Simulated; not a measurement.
# AsLiP, a composed functional +U: a self-consistent calculation at fixed positions

Program: an electronic-structure code (development build), plane waves with its own PAW datasets. The cell is a known structure type with other elements put in, then strained and with its atoms displaced. It was generated, and needn't be a real material.

## Input

Lengths are in Å, energies in eV and positions fractional. Keys for the starting density, mixing and convergence are left out.

```yaml
crystal:
  lattice:
    - [-0.087267, 3.041183, 3.110534]
    - [3.12757, -0.053502, 3.076768]
    - [3.172328, 3.052176, -0.098261]
  atoms:
    - { symbol: As, position: [0.036745, 0.009482, 0.004154] }
    - { symbol: Li, position: [0.560342, 0.431854, 0.520411] }
    - { symbol: P, position: [0.303584, 0.295289, 0.195487] }
kpoints:
  mp_grid: { grid: [5, 5, 5], shift: [0.5, 0.0, 0.5] }
magnetization:
  spin_polarized: false
scf:
  occupations: { method: fermi_dirac }
  lower_state_search: "off"
hamiltonian:
  pseudopotentials: { kind: paw }
  xc:
    exchange: { pbe: { weight: 1.0, kappa: 0.753, mu: 0.1756 } }
    correlation: pbe
  hubbard:
    projectors: all-electron-ortho-atomic
    sites: [{ species: As, l: p, u_eff: 4.45 }]
basis:
  ecutwfc: 420
```

## Result

- Free energy: -5781.3938 eV per cell, -1927.1313 eV per atom (its zero depends on the PAW datasets)
- Energy extrapolated to zero smearing: -5781.3695 eV per cell
- Valence electrons: 23
- k-points at the start of the run: 63
- Spin: not polarised

Electrons near each atom are the smooth valence density's integral over a sphere (radii in Å: As 1.40, Li 1.40, P 1.39). The spheres may overlap, only waves up to 11 Å⁻¹ are summed, and the values aren't ionic charges.

| Atom | Electrons |
|---|---|
| As 1 | 13.81 |
| Li 2 | 2.66 |
| P 3 | 4.29 |

Eigenvalues of the Hubbard occupation matrices (for one spin):

- As 1 4p: 0.47 0.49 0.67

Long-wave Fourier components of the smooth valence density, as its integral over the cell times exp(-iG·r), in electrons:

| h k l | d, Å | Re | Im |
|---|---|---|---|
| 0 0 1 | 3.678 | 10.0 | -2.33 |
| 1 0 0 | 3.660 | 8.23 | -4.17 |
| 0 1 0 | 3.612 | 8.62 | -3.88 |
| 1 1 1 | 3.529 | 9.16 | -1.03 |
| 0 1 1 | 3.191 | 10.2 | -0.48 |
| 1 1 0 | 3.140 | 10.2 | -1.68 |
| 1 0 1 | 3.073 | 9.58 | -3.52 |
| 1 0 -1 | 2.287 | 9.91 | -2.45 |
| 1 -1 0 | 2.229 | 9.60 | -2.54 |
| 0 1 -1 | 2.220 | 9.63 | 0.22 |
| 1 1 2 | 2.198 | 9.34 | -2.88 |
| 1 2 1 | 2.193 | 9.28 | -2.66 |
| 2 1 1 | 2.173 | 8.48 | -5.05 |
| 1 -1 -1 | 1.941 | 5.79 | 0.10 |

This state isn't known to be the ground state.
